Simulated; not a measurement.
# S4Si2, r2SCAN: a self-consistent calculation at fixed positions

Program: an electronic-structure code (development build), plane waves with its own PAW datasets. The cell is a known structure type with other elements put in, then strained and with its atoms displaced. It was generated, and needn't be a real material.

## Input

Lengths are in Å, energies in eV and positions fractional. Keys for the starting density, mixing and convergence are left out.

```yaml
crystal:
  lattice:
    - [-0.032204, 5.505942, -0.014895]
    - [5.718474, -0.033714, 0.029541]
    - [2.819228, 2.748734, -4.665809]
  atoms:
    - { symbol: S, position: [0.190217, 0.078194, 0.023795] }
    - { symbol: S, position: [0.775256, 0.893087, 0.025496] }
    - { symbol: S, position: [0.279446, 0.624645, 0.994738] }
    - { symbol: S, position: [0.655945, 0.316682, 0.095935] }
    - { symbol: Si, position: [0.281599, 0.253897, 0.450348] }
    - { symbol: Si, position: [0.796267, 0.699614, 0.478319] }
kpoints:
  mp_grid: { grid: [4, 4, 4], shift: [0.5, 0.5, 0.0] }
magnetization:
  spin_polarized: false
scf:
  occupations: { method: fermi_dirac }
  lower_state_search: "off"
hamiltonian:
  pseudopotentials: { kind: paw }
  xc: r2scan
basis:
  ecutwfc: 500
```

## Result

- Free energy: -4895.9290 eV per cell, -815.9882 eV per atom (its zero depends on the PAW datasets)
- Energy extrapolated to zero smearing: -4895.8791 eV per cell
- Valence electrons: 32
- k-points at the start of the run: 32
- Spin: not polarised

Electrons near each atom are the smooth valence density's integral over a sphere (radii in Å: S 1.32, Si 1.40). The spheres may overlap, only waves up to 11 Å⁻¹ are summed, and the values aren't ionic charges.

| Atom | Electrons |
|---|---|
| S 1 | 5.05 |
| S 2 | 5.03 |
| S 3 | 5.01 |
| S 4 | 5.29 |
| Si 5 | 3.09 |
| Si 6 | 2.69 |

Long-wave Fourier components of the smooth valence density, as its integral over the cell times exp(-iG·r), in electrons:

| h k l | d, Å | Re | Im |
|---|---|---|---|
| 0 1 0 | 4.900 | 1.50 | -0.44 |
| 0 1 1 | 4.855 | 0.64 | 0.44 |
| 1 0 1 | 4.755 | 1.10 | 0.04 |
| 1 0 0 | 4.733 | -0.72 | -0.49 |
| 0 0 1 | 4.673 | 11.9 | -4.59 |
| 1 -1 0 | 3.989 | 4.58 | -1.29 |
| 1 1 1 | 3.943 | 7.53 | 1.01 |
| 1 -1 1 | 3.051 | -2.03 | 0.84 |
| 1 1 0 | 3.018 | 1.21 | 1.74 |
| 1 -1 -1 | 3.018 | 1.02 | 1.29 |
| 1 1 2 | 3.009 | -0.03 | -1.16 |
| 0 2 1 | 2.859 | 3.14 | 0.90 |
| 2 0 1 | 2.753 | -6.09 | -1.10 |
| 0 1 -1 | 2.747 | 2.75 | 0.38 |

This state isn't known to be the ground state.
